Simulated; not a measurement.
# F12TiAgCuSn, a composed functional +U: a self-consistent calculation at fixed positions

Program: an electronic-structure code (development build), plane waves with its own PAW datasets. The cell is a stack of two films. It was generated, and needn't be a real material.

## Input

Lengths are in Å, energies in eV and positions fractional. Keys for the starting density, mixing and convergence are left out.

```yaml
crystal:
  lattice:
    - [5.61604, -0.039757, -0.02207]
    - [2.60145, -4.530289, 0.11655]
    - [-0.040887, -0.275158, 10.086794]
  atoms:
    - { symbol: F, position: [0.2508, 0.751565, 0.145356] }
    - { symbol: F, position: [0.885899, 0.027536, 0.397945] }
    - { symbol: Ti, position: [0.226022, 0.056635, 0.050875], spin: 1.0 }
    - { symbol: F, position: [0.97113, 0.281851, 0.170795] }
    - { symbol: F, position: [0.220105, 0.418485, 0.405194] }
    - { symbol: F, position: [0.500596, 0.078547, 0.170818] }
    - { symbol: F, position: [0.584624, 0.671926, 0.412136] }
    - { symbol: Ag, position: [0.585805, 0.345287, 0.268465] }
    - { symbol: F, position: [0.704094, 0.784033, 0.737805] }
    - { symbol: F, position: [0.899478, 0.071388, 0.578506] }
    - { symbol: F, position: [0.657162, 0.22944, 0.920416] }
    - { symbol: F, position: [0.1687, 0.731549, 0.816835] }
    - { symbol: F, position: [0.386626, 0.745427, 0.566744] }
    - { symbol: F, position: [0.27154, 0.277998, 0.643534] }
    - { symbol: Cu, position: [0.984316, 0.228023, 0.781136], spin: -1.0 }
    - { symbol: Sn, position: [0.615937, 0.956702, 0.545317] }
kpoints:
  mp_grid: { grid: [4, 4, 2], shift: [0.5, 0.5, 0.5] }
magnetization:
  spin_polarized: true
scf:
  occupations: { method: fermi_dirac }
hamiltonian:
  pseudopotentials: { kind: paw }
  xc: { exchange: { slater: 0.54, b88: 0.46 }, correlation: pbe }
  hubbard:
    projectors: all-electron-ortho-atomic
    sites: [{ species: Ti, l: d, u: 3.77, j: 0.5 }]
basis:
  ecutwfc: 420
```

## Result

- Free energy: -31999.1183 eV per cell, -1999.9449 eV per atom (its zero depends on the PAW datasets)
- Energy extrapolated to zero smearing: -31998.9886 eV per cell
- Valence electrons: 148
- k-points at the start of the run: 16
- Spin: collinear
- Total spin moment of the cell: about -0.3 μB

Electrons near each atom are the smooth valence density's integral over a sphere (radii in Å: F 0.96, Ti 1.40, Ag 1.40, Cu 1.40, Sn 1.40). The spheres may overlap, only waves up to 11 Å⁻¹ are summed, and the values aren't ionic charges. The spin moments are the program's own, from other spheres that don't overlap.

| Atom | Electrons | Spin moment, μB |
|---|---|---|
| F 1 | 6.71 | -0.02 |
| F 2 | 6.60 | -0.23 |
| Ti 3 | 11.37 | 0.45 |
| F 4 | 6.68 | -0.03 |
| F 5 | 6.52 | -0.13 |
| F 6 | 6.70 | -0.04 |
| F 7 | 6.59 | 0.23 |
| Ag 8 | 18.02 | -0.25 |
| F 9 | 6.62 | -0.02 |
| F 10 | 6.63 | -0.14 |
| F 11 | 6.52 | -0.12 |
| F 12 | 6.48 | -0.17 |
| F 13 | 6.54 | 0.38 |
| F 14 | 6.61 | -0.04 |
| Cu 15 | 17.77 | -0.43 |
| Sn 16 | 12.26 | 0.00 |

Eigenvalues of the Hubbard occupation matrices (spin up; spin down):

- Ti 3 3d: 0.13 0.14 0.17 0.21 0.75; 0.08 0.11 0.12 0.16 0.20

Long-wave Fourier components of the smooth valence density, as its integral over the cell times exp(-iG·r), in electrons:

| h k l | d, Å | Re | Im |
|---|---|---|---|
| 0 0 1 | 10.075 | -15.1 | -0.95 |
| 0 0 2 | 5.037 | -17.2 | -7.45 |
| 1 0 0 | 4.848 | -5.87 | 2.74 |
| 1 1 0 | 4.684 | 16.8 | -9.33 |
| 0 1 0 | 4.507 | 19.7 | -27.4 |
| 1 0 -1 | 4.429 | 12.3 | -38.1 |
| 1 0 1 | 4.311 | 11.1 | 11.9 |
| 1 1 1 | 4.287 | 19.1 | -23.7 |
| 1 1 -1 | 4.209 | -3.27 | 0.14 |
| 0 1 1 | 4.202 | -5.75 | -1.08 |
| 0 1 -1 | 4.031 | 6.32 | -21.9 |
| 1 0 -2 | 3.555 | 4.68 | -13.8 |
| 1 1 2 | 3.472 | -19.0 | 19.6 |
| 0 1 2 | 3.455 | 21.1 | 1.49 |

A later search on this cell and these settings reached a state 1.5 meV per atom lower, so the state above isn't the ground state.
